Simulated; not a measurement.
# Mg4In4, RPBE: a self-consistent calculation at fixed positions

Program: an electronic-structure code (development build), plane waves with its own PAW datasets. The cell is strained, with displaced atoms. It was generated, and needn't be a real material.

## Input

Lengths are in Å, energies in eV and positions fractional. Keys for the starting density, mixing and convergence are left out.

```yaml
crystal:
  lattice:
    - [4.543796, -0.018562, 0.046657]
    - [0.02618, 4.565927, 4.362495]
    - [0.063304, -4.569165, 4.365871]
  atoms:
    - { symbol: Mg, position: [0.965705, 0.597779, 0.033665] }
    - { symbol: Mg, position: [0.074262, 0.98176, 0.490264] }
    - { symbol: Mg, position: [0.435011, 0.249252, 0.255788] }
    - { symbol: Mg, position: [0.500704, 0.688845, 0.721748] }
    - { symbol: In, position: [0.994785, 0.991984, 0.025831] }
    - { symbol: In, position: [0.929957, 0.516786, 0.53537] }
    - { symbol: In, position: [0.459121, 0.73124, 0.295188] }
    - { symbol: In, position: [0.382395, 0.145355, 0.741546] }
kpoints:
  mp_grid: { grid: [4, 3, 3], shift: [0.5, 0.5, 0.5] }
magnetization:
  spin_polarized: false
scf:
  occupations: { method: methfessel_paxton, width: 0.1328 }
  lower_state_search: "off"
hamiltonian:
  pseudopotentials: { kind: paw }
  xc: rpbe
basis:
  ecutwfc: 420
```

## Result

- Free energy: -30128.4551 eV per cell, -3766.0569 eV per atom (its zero depends on the PAW datasets)
- Energy extrapolated to zero smearing: -30128.4526 eV per cell
- Valence electrons: 92
- k-points at the start of the run: 18
- Spin: not polarised

Electrons near each atom are the smooth valence density's integral over a sphere (radii in Å: Mg 1.40, In 1.40). The spheres may overlap, only waves up to 11 Å⁻¹ are summed, and the values aren't ionic charges.

| Atom | Electrons |
|---|---|
| Mg 1 | 9.00 |
| Mg 2 | 9.19 |
| Mg 3 | 8.83 |
| Mg 4 | 9.07 |
| In 5 | 11.59 |
| In 6 | 11.56 |
| In 7 | 11.62 |
| In 8 | 11.59 |

Long-wave Fourier components of the smooth valence density, as the integral over the cell of the density times exp(-iG·r), in electrons:

| h k l | d, Å | Re | Im |
|---|---|---|---|
| 0 0 1 | 6.312 | -5.72 | -1.45 |
| 0 1 0 | 6.308 | 3.88 | 9.59 |
| 0 1 -1 | 4.567 | 2.76 | -1.43 |
| 1 0 0 | 4.543 | 1.57 | -9.91 |
| 0 1 1 | 4.364 | 7.43 | 1.01 |
| 1 0 1 | 3.724 | 5.87 | 2.30 |
| 1 1 0 | 3.703 | -5.15 | -8.79 |
| 1 -1 0 | 3.671 | 7.97 | -14.7 |
| 1 0 -1 | 3.652 | 5.79 | 3.28 |
| 1 -1 1 | 3.234 | 5.38 | -0.65 |
| 1 1 -1 | 3.208 | -4.75 | 18.7 |
| 1 1 1 | 3.180 | 7.00 | 4.50 |
| 0 0 2 | 3.156 | -0.10 | -6.64 |
| 0 2 0 | 3.154 | 2.88 | -20.6 |

This state isn't known to be the ground state.
